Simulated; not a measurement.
# NiLi2Ir2, r2SCAN: a self-consistent calculation at fixed positions

Program: an electronic-structure code (development build), plane waves with its own PAW datasets. The cell is a known structure type with other elements put in, at an estimated volume. It was generated, and needn't be a real material.

## Input

Lengths are in Å, energies in eV and positions fractional. Keys for the starting density, mixing and convergence are left out.

```yaml
crystal:
  lattice:
    - [0.0, 2.97800422, 0.0]
    - [4.01103685, 0.0, 0.0]
    - [2.00551793, 1.48900261, -4.83617634]
  atoms:
    - { symbol: Ni, position: [0.0, 0.5, 0.0], spin: -2.0 }
    - { symbol: Li, position: [0.293, 0.793, 0.414] }
    - { symbol: Li, position: [0.707, 0.207, 0.586] }
    - { symbol: Ir, position: [0.356, 0.356, 0.288], spin: 1.0 }
    - { symbol: Ir, position: [0.644, 0.644, 0.712], spin: 1.0 }
  symmetry: { detect: false, time_reversal: true }
kpoints:
  mp_grid: { grid: [6, 5, 4], shift: [0.0, 0.0, 0.0] }
magnetization:
  spin_polarized: true
scf:
  occupations: { method: cold, width: 0.0142 }
  lower_state_search: "off"
hamiltonian:
  pseudopotentials: { kind: paw }
  xc: r2scan
basis:
  ecutwfc: 500
```

## Result

- Free energy: -30142.4736 eV per cell, -6028.4947 eV per atom (its zero depends on the PAW datasets)
- Energy extrapolated to zero smearing: -30142.4736 eV per cell
- Valence electrons: 58
- k-points at the start of the run: 62
- Spin: collinear
- Total spin moment of the cell: about -1.5 μB

Electrons near each atom are the smooth valence density's integral over a sphere (radii in Å: Ni 1.38, Li 1.40, Ir 1.40). The spheres may overlap, only waves up to 11 Å⁻¹ are summed, and the values aren't ionic charges. The spin moments are the program's own, from other spheres that don't overlap.

| Atom | Electrons | Spin moment, μB |
|---|---|---|
| Ni 1 | 20.22 | -0.72 |
| Li 2 | 5.54 | 0.01 |
| Li 3 | 5.54 | 0.01 |
| Ir 4 | 16.91 | -0.34 |
| Ir 5 | 16.91 | -0.34 |

Long-wave Fourier components of the smooth valence density, as its integral over the cell times exp(-iG·r), in electrons:

| h k l | d, Å | Re | Im |
|---|---|---|---|
| 0 0 1 | 4.836 | 5.31 | 0.00 |
| 0 1 0 | 3.705 | -28.3 | 0.00 |
| 0 1 1 | 3.705 | -28.3 | 0.00 |
| 1 0 1 | 2.846 | 0.50 | 0.00 |
| 1 0 0 | 2.846 | 0.50 | 0.00 |
| 0 1 -1 | 2.513 | 0.10 | 0.00 |
| 0 1 2 | 2.513 | 0.10 | 0.00 |
| 0 0 2 | 2.418 | -0.21 | 0.00 |
| 1 1 1 | 2.391 | 0.12 | 0.00 |
| 1 -1 0 | 2.391 | 0.12 | 0.00 |
| 1 0 2 | 2.188 | 25.8 | 0.00 |
| 1 0 -1 | 2.188 | 25.8 | 0.00 |
| 1 -1 1 | 2.143 | -11.4 | 0.00 |
| 1 1 2 | 2.143 | -11.4 | 0.00 |

This state isn't known to be the ground state.
